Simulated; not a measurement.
# Pb2Ge2S8Li4, a composed functional: a self-consistent calculation at fixed positions

Program: an electronic-structure code (development build), plane waves with its own PAW datasets. The cell is a slab in vacuum. It was generated, and needn't be a real material.

## Input

Lengths are in Å, energies in eV and positions fractional. Keys for the starting density, mixing and convergence are left out.

```yaml
crystal:
  lattice:
    - [6.002485, 0.0, 0.0]
    - [2.450752, -5.531365, 0.0]
    - [0.0, 0.0, 21.23613]
  atoms:
    - { symbol: Pb, position: [0.094412, 0.210364, 0.088393] }
    - { symbol: Pb, position: [0.582328, 0.540296, 0.318923] }
    - { symbol: Ge, position: [0.852423, 0.862508, 0.198459] }
    - { symbol: Ge, position: [0.247306, 0.335358, 0.433606] }
    - { symbol: S, position: [0.646721, 0.089851, 0.131148] }
    - { symbol: S, position: [0.036987, 0.542093, 0.347523] }
    - { symbol: S, position: [0.210154, 0.610831, 0.044294] }
    - { symbol: S, position: [0.701999, 0.048379, 0.293528] }
    - { symbol: S, position: [0.245846, 0.835615, 0.206838] }
    - { symbol: S, position: [0.589412, 0.271956, 0.437194] }
    - { symbol: S, position: [0.873509, 0.497114, 0.183933] }
    - { symbol: S, position: [0.319935, 0.8572, 0.434366] }
    - { symbol: Li, position: [0.501548, 0.456627, 0.136617] }
    - { symbol: Li, position: [0.916388, 0.864151, 0.375829] }
    - { symbol: Li, position: [0.786087, 0.751843, 0.01739] }
    - { symbol: Li, position: [0.20212, 0.209411, 0.256774] }
kpoints:
  mp_grid: { grid: [4, 3, 1], shift: [0.0, 0.5, 0.0] }
magnetization:
  spin_polarized: false
scf:
  occupations: { method: fermi_dirac }
  lower_state_search: "off"
hamiltonian:
  pseudopotentials: { kind: paw }
  xc: { exchange: { pbe: 0.44, rpbe: 0.56 }, correlation: lyp }
basis:
  ecutwfc: 420
```

## Result

- Free energy: -40463.4800 eV per cell, -2528.9675 eV per atom (its zero depends on the PAW datasets)
- Energy extrapolated to zero smearing: -40463.4219 eV per cell
- Valence electrons: 116
- k-points at the start of the run: 7
- Spin: not polarised

Electrons near each atom are the smooth valence density's integral over a sphere (radii in Å: Pb 1.40, Ge 1.40, S 1.32, Li 1.40). The spheres may overlap, only waves up to 11 Å⁻¹ are summed, and the values aren't ionic charges.

| Atom | Electrons |
|---|---|
| Pb 1 | 11.84 |
| Pb 2 | 11.85 |
| Ge 3 | 13.53 |
| Ge 4 | 13.22 |
| S 5 | 5.62 |
| S 6 | 5.46 |
| S 7 | 5.19 |
| S 8 | 5.38 |
| S 9 | 5.33 |
| S 10 | 5.54 |
| S 11 | 5.46 |
| S 12 | 5.03 |
| Li 13 | 3.11 |
| Li 14 | 3.57 |
| Li 15 | 2.37 |
| Li 16 | 2.61 |

Long-wave Fourier components of the smooth valence density, as its integral over the cell times exp(-iG·r), in electrons:

| h k l | d, Å | Re | Im |
|---|---|---|---|
| 0 0 1 | 21.236 | -1.98 | -78.3 |
| 0 0 2 | 10.618 | -7.98 | 0.32 |
| 0 0 3 | 7.079 | -5.87 | -24.8 |
| 0 1 0 | 5.531 | -6.16 | -4.44 |
| 1 0 0 | 5.488 | 6.93 | -2.88 |
| 0 1 1 | 5.353 | 11.6 | 7.39 |
| 0 1 -1 | 5.353 | 6.91 | 3.83 |
| 1 0 1 | 5.313 | 22.7 | 2.02 |
| 1 0 -1 | 5.313 | 7.77 | 11.8 |
| 0 0 4 | 5.309 | -9.25 | 10.5 |
| 1 1 0 | 5.051 | -6.52 | 11.5 |
| 1 1 1 | 4.914 | 8.03 | -2.43 |
| 1 1 -1 | 4.914 | -6.53 | -5.97 |
| 0 1 2 | 4.906 | -4.33 | -31.6 |

This state isn't known to be the ground state.
